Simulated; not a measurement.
# OsO2Sr2Cl4, PBE: a self-consistent calculation at fixed positions

Program: an electronic-structure code (development build), plane waves with its own PAW datasets. The cell is a known structure type with other elements put in, then strained and with its atoms displaced. It was generated, and needn't be a real material.

## Input

Lengths are in Å, energies in eV and positions fractional. Keys for the starting density, mixing and convergence are left out.

```yaml
crystal:
  lattice:
    - [-3.576839, 3.543763, 4.451891]
    - [3.510793, -3.639607, 4.475695]
    - [3.562315, 3.625083, -4.528457]
  atoms:
    - { symbol: Os, position: [0.004949, 0.995683, 0.005045] }
    - { symbol: O, position: [0.21334, 0.211399, 0.990459] }
    - { symbol: O, position: [0.78864, 0.786236, 0.008609] }
    - { symbol: Sr, position: [0.747745, 0.244273, 0.494049] }
    - { symbol: Sr, position: [0.2551, 0.756511, 0.501741] }
    - { symbol: Cl, position: [0.229363, 0.233799, 0.455946] }
    - { symbol: Cl, position: [0.237158, 0.77256, 0.004098] }
    - { symbol: Cl, position: [0.766356, 0.760069, 0.533925] }
    - { symbol: Cl, position: [0.768729, 0.230314, 0.998089] }
kpoints:
  mp_grid: { grid: [3, 3, 4], shift: [0.0, 0.5, 0.5] }
magnetization:
  spin_polarized: false
scf:
  occupations: { method: fermi_dirac }
  lower_state_search: "off"
hamiltonian:
  pseudopotentials: { kind: paw }
  xc: pbe
basis:
  ecutwfc: 420
```

## Result

- Free energy: -23932.9647 eV per cell, -2659.2183 eV per atom (its zero depends on the PAW datasets)
- Energy extrapolated to zero smearing: -23932.8434 eV per cell
- Valence electrons: 76
- k-points at the start of the run: 18
- Spin: not polarised

Electrons near each atom are the smooth valence density's integral over a sphere (radii in Å: Os 1.40, O 0.95, Sr 1.40, Cl 1.28). The spheres may overlap, only waves up to 11 Å⁻¹ are summed, and the values aren't ionic charges.

| Atom | Electrons |
|---|---|
| Os 1 | 15.34 |
| O 2 | 5.53 |
| O 3 | 5.56 |
| Sr 4 | 7.84 |
| Sr 5 | 7.84 |
| Cl 6 | 6.33 |
| Cl 7 | 6.31 |
| Cl 8 | 6.27 |
| Cl 9 | 6.27 |

Long-wave Fourier components of the smooth valence density, as its integral over the cell times exp(-iG·r), in electrons:

| h k l | d, Å | Re | Im |
|---|---|---|---|
| 0 1 -1 | 5.648 | 18.2 | 0.73 |
| 1 0 -1 | 5.584 | 18.0 | -0.07 |
| 1 0 0 | 5.531 | 17.9 | -0.42 |
| 0 1 0 | 5.503 | 18.8 | 0.36 |
| 1 -1 0 | 5.045 | 10.4 | -0.78 |
| 0 0 1 | 5.023 | 10.4 | -0.98 |
| 1 1 -1 | 4.463 | 9.70 | 0.47 |
| 1 -1 1 | 3.584 | 14.5 | -1.06 |
| 1 -1 -1 | 3.536 | 14.4 | -0.32 |
| 1 1 -2 | 3.380 | 11.6 | 0.38 |
| 0 2 -1 | 3.350 | 11.5 | 0.71 |
| 2 0 -1 | 3.335 | 11.4 | -0.30 |
| 1 1 0 | 3.295 | 11.4 | -0.65 |
| 0 1 -2 | 3.030 | 7.81 | 0.97 |

This state isn't known to be the ground state.
